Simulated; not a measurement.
# Pt4Sn2Ca4, PBE: a self-consistent calculation at fixed positions

Program: an electronic-structure code (development build), plane waves with its own PAW datasets. The cell is a known structure type with other elements put in, then strained and with its atoms displaced. It was generated, and needn't be a real material.

## Input

Lengths are in Å, energies in eV and positions fractional. Keys for the starting density, mixing and convergence are left out.

```yaml
crystal:
  lattice:
    - [4.809868, 2.917694, -0.037829]
    - [4.88369, -3.04371, 0.138084]
    - [1.593229, 0.219486, -7.970035]
  atoms:
    - { symbol: Pt, position: [0.25193, 0.008026, 0.984077] }
    - { symbol: Pt, position: [0.964843, 0.742103, 0.497298] }
    - { symbol: Pt, position: [0.736625, 0.998909, 0.03045] }
    - { symbol: Pt, position: [0.991962, 0.284743, 0.493418] }
    - { symbol: Sn, position: [0.133674, 0.870295, 0.757924] }
    - { symbol: Sn, position: [0.895563, 0.117535, 0.261317] }
    - { symbol: Ca, position: [0.440616, 0.248126, 0.65312] }
    - { symbol: Ca, position: [0.777529, 0.523434, 0.855351] }
    - { symbol: Ca, position: [0.541212, 0.753764, 0.334368] }
    - { symbol: Ca, position: [0.202079, 0.488016, 0.169959] }
kpoints:
  mp_grid: { grid: [4, 4, 3], shift: [0.5, 0.5, 0.5] }
magnetization:
  spin_polarized: false
scf:
  occupations: { method: fermi_dirac }
  lower_state_search: "off"
hamiltonian:
  pseudopotentials: { kind: paw }
  xc: pbe
basis:
  ecutwfc: 420
```

## Result

- Free energy: -69415.8920 eV per cell, -6941.5892 eV per atom (its zero depends on the PAW datasets)
- Energy extrapolated to zero smearing: -69415.8182 eV per cell
- Valence electrons: 140
- k-points at the start of the run: 24
- Spin: not polarised

Electrons near each atom are the smooth valence density's integral over a sphere (radii in Å: Pt 1.40, Sn 1.40, Ca 1.40). The spheres may overlap, only waves up to 11 Å⁻¹ are summed, and the values aren't ionic charges.

| Atom | Electrons |
|---|---|
| Pt 1 | 17.13 |
| Pt 2 | 17.06 |
| Pt 3 | 17.05 |
| Pt 4 | 17.10 |
| Sn 5 | 12.49 |
| Sn 6 | 12.64 |
| Ca 7 | 8.45 |
| Ca 8 | 8.44 |
| Ca 9 | 8.49 |
| Ca 10 | 8.49 |

Long-wave Fourier components of the smooth valence density, as its integral over the cell times exp(-iG·r), in electrons:

| h k l | d, Å | Re | Im |
|---|---|---|---|
| 0 0 1 | 7.976 | -0.47 | -3.64 |
| 0 1 0 | 5.131 | 27.1 | 0.89 |
| 1 0 0 | 4.967 | 33.3 | 1.86 |
| 1 1 0 | 4.760 | 3.03 | -1.94 |
| 1 0 1 | 4.525 | -9.90 | -5.69 |
| 1 1 1 | 4.472 | 6.70 | -0.71 |
| 0 1 1 | 4.416 | 19.4 | -0.29 |
| 0 1 -1 | 4.221 | 27.2 | 1.87 |
| 0 0 2 | 3.988 | 21.4 | 2.06 |
| 1 0 -1 | 3.962 | -29.4 | -0.92 |
| 1 1 -1 | 3.788 | 0.59 | -1.46 |
| 1 1 2 | 3.385 | 7.23 | 2.15 |
| 1 0 2 | 3.360 | 5.56 | 8.50 |
| 0 1 2 | 3.228 | 0.11 | -2.92 |

This state isn't known to be the ground state.
